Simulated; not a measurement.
# B2Pd, a composed functional: a self-consistent calculation at fixed positions

Program: an electronic-structure code (development build), plane waves with its own PAW datasets. The cell is a known structure type with other elements put in, then strained and with its atoms displaced. It was generated, and needn't be a real material.

## Input

Lengths are in Å, energies in eV and positions fractional. Keys for the starting density, mixing and convergence are left out.

```yaml
crystal:
  lattice:
    - [3.0471, 0.062734, -0.024546]
    - [-1.469221, 2.544462, 0.034249]
    - [-0.027516, 0.028447, 3.317217]
  atoms:
    - { symbol: B, position: [0.327904, 0.659572, 0.506314] }
    - { symbol: B, position: [0.6756, 0.350778, 0.504913] }
    - { symbol: Pd, position: [0.005841, 0.032859, 0.964651] }
kpoints:
  mp_grid: { grid: [7, 7, 5], shift: [0.0, 0.5, 0.5] }
magnetization:
  spin_polarized: false
scf:
  occupations: { method: fermi_dirac }
  lower_state_search: "off"
hamiltonian:
  pseudopotentials: { kind: paw }
  xc: { exchange: r2scan, correlation: pbe }
basis:
  ecutwfc: 500
```

## Result

- Free energy: -7297.3929 eV per cell, -2432.4643 eV per atom (its zero depends on the PAW datasets)
- Energy extrapolated to zero smearing: -7297.3721 eV per cell
- Valence electrons: 24
- k-points at the start of the run: 123
- Spin: not polarised

Electrons near each atom are the smooth valence density's integral over a sphere (radii in Å: B 1.15, Pd 1.40). The spheres may overlap, only waves up to 11 Å⁻¹ are summed, and the values aren't ionic charges.

| Atom | Electrons |
|---|---|
| B 1 | 3.41 |
| B 2 | 3.40 |
| Pd 3 | 17.68 |

Long-wave Fourier components of the smooth valence density, as its integral over the cell times exp(-iG·r), in electrons:

| h k l | d, Å | Re | Im |
|---|---|---|---|
| 0 0 1 | 3.317 | 8.93 | 2.88 |
| 1 0 0 | 2.670 | 9.45 | -0.38 |
| 1 -1 0 | 2.574 | 9.04 | 1.71 |
| 0 1 0 | 2.574 | 8.72 | -2.06 |
| 1 0 -1 | 2.086 | 8.21 | -2.02 |
| 1 0 1 | 2.074 | 8.28 | 1.44 |
| 1 -1 -1 | 2.057 | 8.27 | -0.38 |
| 0 1 1 | 2.051 | 8.41 | 0.08 |
| 0 1 -1 | 2.016 | 7.49 | -3.16 |
| 1 -1 1 | 2.011 | 7.40 | 2.88 |
| 0 0 2 | 1.658 | 5.40 | 2.28 |
| 2 -1 0 | 1.522 | 4.24 | 0.58 |
| 1 1 0 | 1.522 | 4.25 | -1.05 |
| 1 -2 0 | 1.469 | 3.70 | 1.47 |

This state isn't known to be the ground state.
